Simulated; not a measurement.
# Se6Ir4, a composed functional: a self-consistent calculation at fixed positions

Program: an electronic-structure code (development build), plane waves with its own PAW datasets. The cell is a known structure type with other elements put in, at an estimated volume. It was generated, and needn't be a real material.

## Input

Lengths are in Å, energies in eV and positions fractional. Keys for the starting density, mixing and convergence are left out.

```yaml
crystal:
  lattice:
    - [0.0, 0.0, 4.637843]
    - [0.0, -6.356189, 2.318922]
    - [7.75008, 0.0, -2.318922]
  atoms:
    - { symbol: Se, position: [0.8107, 0.0, 0.0] }
    - { symbol: Se, position: [0.5607, 0.5, 0.5] }
    - { symbol: Se, position: [0.9391, 0.5332, 0.165] }
    - { symbol: Se, position: [0.3073, 0.4668, 0.835] }
    - { symbol: Se, position: [0.5241, 0.0332, 0.335] }
    - { symbol: Se, position: [0.2223, 0.9668, 0.665] }
    - { symbol: Ir, position: [0.5871, 0.7342, 0.9084] }
    - { symbol: Ir, position: [0.4129, 0.2658, 0.0916] }
    - { symbol: Ir, position: [0.4287, 0.2342, 0.5916] }
    - { symbol: Ir, position: [0.0713, 0.7658, 0.4084] }
kpoints:
  mp_grid: { grid: [4, 3, 3], shift: [0.0, 0.5, 0.5] }
magnetization:
  spin_polarized: false
scf:
  occupations: { method: fermi_dirac }
  lower_state_search: "off"
hamiltonian:
  pseudopotentials: { kind: paw }
  xc:
    exchange: { pbe: { weight: 1.0, kappa: 1.299, mu: 0.1414 } }
    correlation: pbesol
basis:
  ecutwfc: 420
```

## Result

- Free energy: -79944.0502 eV per cell, -7994.4050 eV per atom (its zero depends on the PAW datasets)
- Energy extrapolated to zero smearing: -79943.8793 eV per cell
- Valence electrons: 164
- k-points at the start of the run: 19
- Spin: not polarised

Electrons near each atom are the smooth valence density's integral over a sphere (radii in Å: Se 1.40, Ir 1.40). The spheres may overlap, only waves up to 11 Å⁻¹ are summed, and the values aren't ionic charges.

| Atom | Electrons |
|---|---|
| Se 1 | 15.13 |
| Se 2 | 15.13 |
| Se 3 | 15.13 |
| Se 4 | 15.13 |
| Se 5 | 15.13 |
| Se 6 | 15.13 |
| Ir 7 | 16.00 |
| Ir 8 | 16.00 |
| Ir 9 | 16.00 |
| Ir 10 | 16.00 |

Long-wave Fourier components of the smooth valence density, as its integral over the cell times exp(-iG·r), in electrons:

| h k l | d, Å | Re | Im |
|---|---|---|---|
| 0 1 1 | 4.915 | -4.45 | 0.00 |
| 0 1 -1 | 4.915 | -4.45 | 0.00 |
| 1 0 0 | 4.194 | -31.9 | -12.2 |
| 1 0 -1 | 4.194 | -12.2 | 31.9 |
| 1 1 0 | 4.194 | -12.2 | 31.9 |
| 1 1 -1 | 4.194 | -31.9 | -12.2 |
| 0 0 2 | 3.875 | 20.7 | 0.00 |
| 1 1 -2 | 3.331 | 25.4 | 4.09 |
| 1 0 -2 | 3.331 | -4.09 | 25.4 |
| 1 1 1 | 3.331 | -4.09 | 25.4 |
| 1 0 1 | 3.331 | 25.4 | 4.09 |
| 0 1 2 | 3.309 | -31.1 | 0.00 |
| 0 1 -2 | 3.309 | 31.1 | 0.00 |
| 0 2 0 | 3.178 | 22.2 | 0.00 |

This state isn't known to be the ground state.
